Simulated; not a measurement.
# Ti2Te2, r2SCAN +U: a self-consistent calculation at fixed positions

Program: an electronic-structure code (development build), plane waves with its own PAW datasets. The cell is a known structure type with other elements put in, at an estimated volume. It was generated, and needn't be a real material.

## Input

Lengths are in Å, energies in eV and positions fractional. Keys for the starting density, mixing and convergence are left out.

```yaml
crystal:
  lattice:
    - [5.86622818, 2.93311409, 2.93311409]
    - [2.93311409, 5.86622818, 2.93311409]
    - [2.93311409, 2.93311409, 5.86622818]
  atoms:
    - { symbol: Ti, position: [0.0, 0.0, 0.0], spin: 2.0 }
    - { symbol: Ti, position: [0.5, 0.5, 0.5], spin: -2.0 }
    - { symbol: Te, position: [0.25, 0.25, 0.25] }
    - { symbol: Te, position: [0.75, 0.75, 0.75] }
kpoints:
  mp_grid: { grid: [5, 5, 5], shift: [0.0, 0.0, 0.0] }
magnetization:
  spin_polarized: true
scf:
  occupations: { method: fermi_dirac, width: 0.0145 }
hamiltonian:
  pseudopotentials: { kind: paw }
  xc: r2scan
  hubbard:
    projectors: all-electron-ortho-atomic
    sites: [{ species: Ti, l: d, u_eff: 3.04 }]
basis:
  ecutwfc: 500
```

## Result

- Free energy: -18998.4779 eV per cell, -4749.6195 eV per atom (its zero depends on the PAW datasets)
- Energy extrapolated to zero smearing: -18998.4779 eV per cell
- Valence electrons: 56
- k-points at the start of the run: 63 (the crystal's symmetry wasn't imposed)
- Spin: collinear
- Total spin moment of the cell: about 0.0 μB

Electrons near each atom are the smooth valence density's integral over a sphere (radii in Å: Ti 1.40, Te 1.40). The spheres may overlap, only waves up to 11 Å⁻¹ are summed, and the values aren't ionic charges. The spin moments are the program's own, from other spheres that don't overlap.

| Atom | Electrons | Spin moment, μB |
|---|---|---|
| Ti 1 | 10.59 | 1.73 |
| Ti 2 | 10.59 | -1.73 |
| Te 3 | 14.35 | 0.00 |
| Te 4 | 14.35 | 0.00 |

Long-wave Fourier components of the smooth valence density, as its integral over the cell times exp(-iG·r), in electrons:

| h k l | d, Å | Re | Im |
|---|---|---|---|
| 0 1 1 | 3.387 | -5.03 | 0.00 |
| 1 0 1 | 3.387 | -5.03 | 0.00 |
| 1 1 0 | 3.387 | -4.94 | 0.00 |
| 2 2 2 | 3.387 | -5.02 | 0.00 |
| 1 1 2 | 2.933 | 32.7 | 0.00 |
| 1 2 1 | 2.933 | 32.8 | 0.00 |
| 2 1 1 | 2.933 | 32.8 | 0.00 |
| 3 2 3 | 2.074 | 22.6 | 0.00 |
| 3 3 2 | 2.074 | 23.0 | 0.00 |
| 0 1 -1 | 2.074 | 23.0 | 0.00 |
| 1 0 -1 | 2.074 | 23.0 | 0.00 |
| 1 -1 0 | 2.074 | 22.6 | 0.00 |
| 2 3 3 | 2.074 | 22.6 | 0.00 |
| 3 2 1 | 1.769 | -1.54 | 0.00 |

This state isn't known to be the ground state.
